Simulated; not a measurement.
# Ni3YbB, PBE0: a self-consistent calculation at fixed positions

Program: an electronic-structure code (development build), plane waves with its own PAW datasets. The cell is a known structure type with other elements put in, at an estimated volume. It was generated, and needn't be a real material.

## Input

Lengths are in Å, energies in eV and positions fractional. Keys for the starting density, mixing and convergence are left out.

```yaml
crystal:
  lattice:
    - [3.904446, 0.0, 0.0]
    - [0.0, 3.904446, 0.0]
    - [0.0, 0.0, 3.904446]
  atoms:
    - { symbol: Ni, position: [0.0, 0.5, 0.5], spin: 2.0 }
    - { symbol: Ni, position: [0.5, 0.0, 0.5], spin: -2.0 }
    - { symbol: Ni, position: [0.5, 0.5, 0.0], spin: 2.0 }
    - { symbol: Yb, position: [0.0, 0.0, 0.0], spin: -1.0 }
    - { symbol: B, position: [0.5, 0.5, 0.5], spin: 0.0 }
kpoints:
  mp_grid: { grid: [5, 5, 5], shift: [0, 0, 0] }
magnetization:
  spin_polarized: true
scf:
  occupations: { method: fermi_dirac }
hamiltonian:
  pseudopotentials: { kind: paw }
  xc: pbe0
basis:
  ecutwfc: 420
```

## Result

- Free energy: -31462.4371 eV per cell, -6292.4874 eV per atom (its zero depends on the PAW datasets)
- Energy extrapolated to zero smearing: -31462.4322 eV per cell
- Valence electrons: 81
- k-points at the start of the run: 18
- Spin: collinear
- Total spin moment of the cell: about -1.0 μB

Electrons near each atom are the smooth valence density's integral over a sphere (radii in Å: Ni 1.38, Yb 1.40, B 1.15). The spheres may overlap, only waves up to 11 Å⁻¹ are summed, and the values aren't ionic charges. The spin moments are the program's own, from other spheres that don't overlap.

| Atom | Electrons | Spin moment, μB |
|---|---|---|
| Ni 1 | 18.16 | 0.65 |
| Ni 2 | 18.16 | -0.65 |
| Ni 3 | 18.19 | 0.00 |
| Yb 4 | 22.01 | -1.00 |
| B 5 | 3.44 | 0.00 |

Long-wave Fourier components of the smooth valence density, as its integral over the cell times exp(-iG·r), in electrons:

| h k l | d, Å | Re | Im |
|---|---|---|---|
| 0 0 1 | 3.904 | 1.52 | 0.00 |
| 0 1 0 | 3.904 | 1.51 | 0.00 |
| 1 0 0 | 3.904 | 1.51 | 0.00 |
| 0 1 1 | 2.761 | 3.49 | 0.00 |
| 0 1 -1 | 2.761 | 3.49 | 0.00 |
| 1 0 1 | 2.761 | 3.49 | 0.00 |
| 1 0 -1 | 2.761 | 3.49 | 0.00 |
| 1 1 0 | 2.761 | 3.49 | 0.00 |
| 1 -1 0 | 2.761 | 3.49 | 0.00 |
| 1 1 1 | 2.254 | 46.9 | 0.00 |
| 1 1 -1 | 2.254 | 46.9 | 0.00 |
| 1 -1 1 | 2.254 | 46.9 | 0.00 |
| 1 -1 -1 | 2.254 | 46.9 | 0.00 |
| 0 0 2 | 1.952 | 42.7 | 0.00 |

This state isn't known to be the ground state.
